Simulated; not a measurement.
# PrO2I2, PBE: a self-consistent calculation at fixed positions

Program: an electronic-structure code (development build), plane waves with its own PAW datasets. The cell is a crystal's, with a point defect. It was generated, and needn't be a real material.

## Input

Lengths are in Å, energies in eV and positions fractional. Keys for the starting density, mixing and convergence are left out.

```yaml
crystal:
  lattice:
    - [4.142028, -0.04353, -0.002928]
    - [-0.04353, 4.181185, 0.001003]
    - [-0.006565, 0.002248, 9.440538]
  atoms:
    - { symbol: Pr, position: [0.499541, 0.002351, 0.866885] }
    - { symbol: O, position: [0.997035, 0.00184, 0.006991] }
    - { symbol: O, position: [0.495749, 0.503159, 0.002214] }
    - { symbol: I, position: [0.993552, 0.502798, 0.673122] }
    - { symbol: I, position: [0.502984, 0.008417, 0.329151] }
kpoints:
  mp_grid: { grid: [4, 4, 2], shift: [0.0, 0.5, 0.0] }
magnetization:
  spin_polarized: false
scf:
  occupations: { method: fermi_dirac }
  lower_state_search: "off"
hamiltonian:
  pseudopotentials: { kind: paw }
  xc: pbe
basis:
  ecutwfc: 420
```

## Result

- Free energy: -23094.5210 eV per cell, -4618.9042 eV per atom (its zero depends on the PAW datasets)
- Energy extrapolated to zero smearing: -23094.3446 eV per cell
- Valence electrons: 59
- k-points at the start of the run: 16
- Spin: not polarised

Electrons near each atom are the smooth valence density's integral over a sphere (radii in Å: Pr 1.40, O 0.95, I 1.40). The spheres may overlap, only waves up to 11 Å⁻¹ are summed, and the values aren't ionic charges.

| Atom | Electrons |
|---|---|
| Pr 1 | 10.24 |
| O 2 | 5.34 |
| O 3 | 5.34 |
| I 4 | 15.06 |
| I 5 | 14.84 |

Long-wave Fourier components of the smooth valence density, as its integral over the cell times exp(-iG·r), in electrons:

| h k l | d, Å | Re | Im |
|---|---|---|---|
| 0 0 1 | 9.441 | 4.55 | 8.28 |
| 0 0 2 | 4.720 | -4.97 | 8.21 |
| 0 1 0 | 4.181 | 7.72 | -0.52 |
| 1 0 0 | 4.141 | -7.69 | 0.69 |
| 0 1 1 | 3.823 | 4.05 | -15.8 |
| 0 1 -1 | 3.822 | 5.38 | 16.1 |
| 1 0 -1 | 3.794 | -4.46 | -16.0 |
| 1 0 1 | 3.791 | -4.90 | 15.2 |
| 0 0 3 | 3.147 | 25.0 | 2.24 |
| 0 1 2 | 3.130 | 0.45 | 23.2 |
| 0 1 -2 | 3.129 | -0.95 | -22.7 |
| 1 0 -2 | 3.115 | 0.03 | 23.0 |
| 1 0 2 | 3.111 | 0.44 | -23.7 |
| 1 -1 0 | 2.973 | -16.7 | -0.68 |

This state isn't known to be the ground state.
